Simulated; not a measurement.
# O8Al4Rb4, PBE: a self-consistent calculation at fixed positions

Program: an electronic-structure code (development build), plane waves with its own PAW datasets. The cell is a slab in vacuum. It was generated, and needn't be a real material.

## Input

Lengths are in Å, energies in eV and positions fractional. Keys for the starting density, mixing and convergence are left out.

```yaml
crystal:
  lattice:
    - [5.64688, 0.0, 0.0]
    - [0.035484, 5.679682, 0.0]
    - [0.0, 0.0, 24.09827289]
  atoms:
    - { symbol: O, position: [0.071681, 0.808349, 0.43797941] }
    - { symbol: O, position: [0.564619, 0.309802, 0.60238804] }
    - { symbol: O, position: [0.552752, 0.813918, 0.43220352] }
    - { symbol: O, position: [0.079915, 0.318918, 0.60409459] }
    - { symbol: O, position: [0.815889, 0.076948, 0.35358209] }
    - { symbol: O, position: [0.309044, 0.55053, 0.52386548] }
    - { symbol: O, position: [0.824976, 0.556686, 0.35272237] }
    - { symbol: O, position: [0.337037, 0.040372, 0.51928675] }
    - { symbol: Al, position: [0.820217, 0.810091, 0.39333628] }
    - { symbol: Al, position: [0.309295, 0.300385, 0.56193462] }
    - { symbol: Al, position: [0.315895, 0.813816, 0.47886342] }
    - { symbol: Al, position: [0.81954, 0.30387, 0.64727763] }
    - { symbol: Rb, position: [0.3054, 0.304011, 0.39366011] }
    - { symbol: Rb, position: [0.814077, 0.791511, 0.56497516] }
    - { symbol: Rb, position: [0.810106, 0.31114, 0.4752096] }
    - { symbol: Rb, position: [0.313567, 0.796509, 0.64363241] }
kpoints:
  mp_grid: { grid: [3, 3, 1], shift: [0.0, 0.0, 0.0] }
magnetization:
  spin_polarized: false
scf:
  occupations: { method: gaussian, width: 0.0199 }
  lower_state_search: "off"
hamiltonian:
  pseudopotentials: { kind: paw }
  xc: pbe
efield:
  axis: 3
  dipole_correction: true
basis:
  ecutwfc: 420
```

## Result

- Free energy: -19768.0597 eV per cell, -1235.5037 eV per atom (its zero depends on the PAW datasets)
- Energy extrapolated to zero smearing: -19768.0563 eV per cell
- Valence electrons: 96
- k-points at the start of the run: 5
- Spin: not polarised

Electrons near each atom are the smooth valence density's integral over a sphere (radii in Å: O 0.95, Al 1.40, Rb 1.40). The spheres may overlap, only waves up to 11 Å⁻¹ are summed, and the values aren't ionic charges.

| Atom | Electrons |
|---|---|
| O 1 | 5.81 |
| O 2 | 5.77 |
| O 3 | 5.77 |
| O 4 | 5.82 |
| O 5 | 5.44 |
| O 6 | 5.80 |
| O 7 | 5.46 |
| O 8 | 5.85 |
| Al 9 | 4.31 |
| Al 10 | 5.03 |
| Al 11 | 5.03 |
| Al 12 | 2.80 |
| Rb 13 | 7.44 |
| Rb 14 | 7.47 |
| Rb 15 | 7.46 |
| Rb 16 | 7.45 |

Long-wave Fourier components of the smooth valence density, as its integral over the cell times exp(-iG·r), in electrons:

| h k l | d, Å | Re | Im |
|---|---|---|---|
| 0 0 1 | 24.098 | -78.5 | -0.71 |
| 0 0 2 | 12.049 | 37.6 | 0.79 |
| 0 0 3 | 8.033 | 1.27 | 0.32 |
| 0 0 4 | 6.025 | -19.2 | -2.00 |
| 0 1 0 | 5.680 | -1.43 | -0.16 |
| 1 0 0 | 5.647 | -0.27 | -1.03 |
| 0 1 1 | 5.528 | 1.44 | -1.83 |
| 0 1 -1 | 5.528 | 0.34 | 1.11 |
| 1 0 1 | 5.498 | 10.4 | -1.58 |
| 1 0 -1 | 5.498 | -7.86 | 7.02 |
| 0 1 2 | 5.138 | -2.12 | 4.79 |
| 0 1 -2 | 5.138 | 3.01 | -1.27 |
| 1 0 2 | 5.113 | -13.7 | -0.87 |
| 1 0 -2 | 5.113 | 7.29 | -11.0 |

This state isn't known to be the ground state.
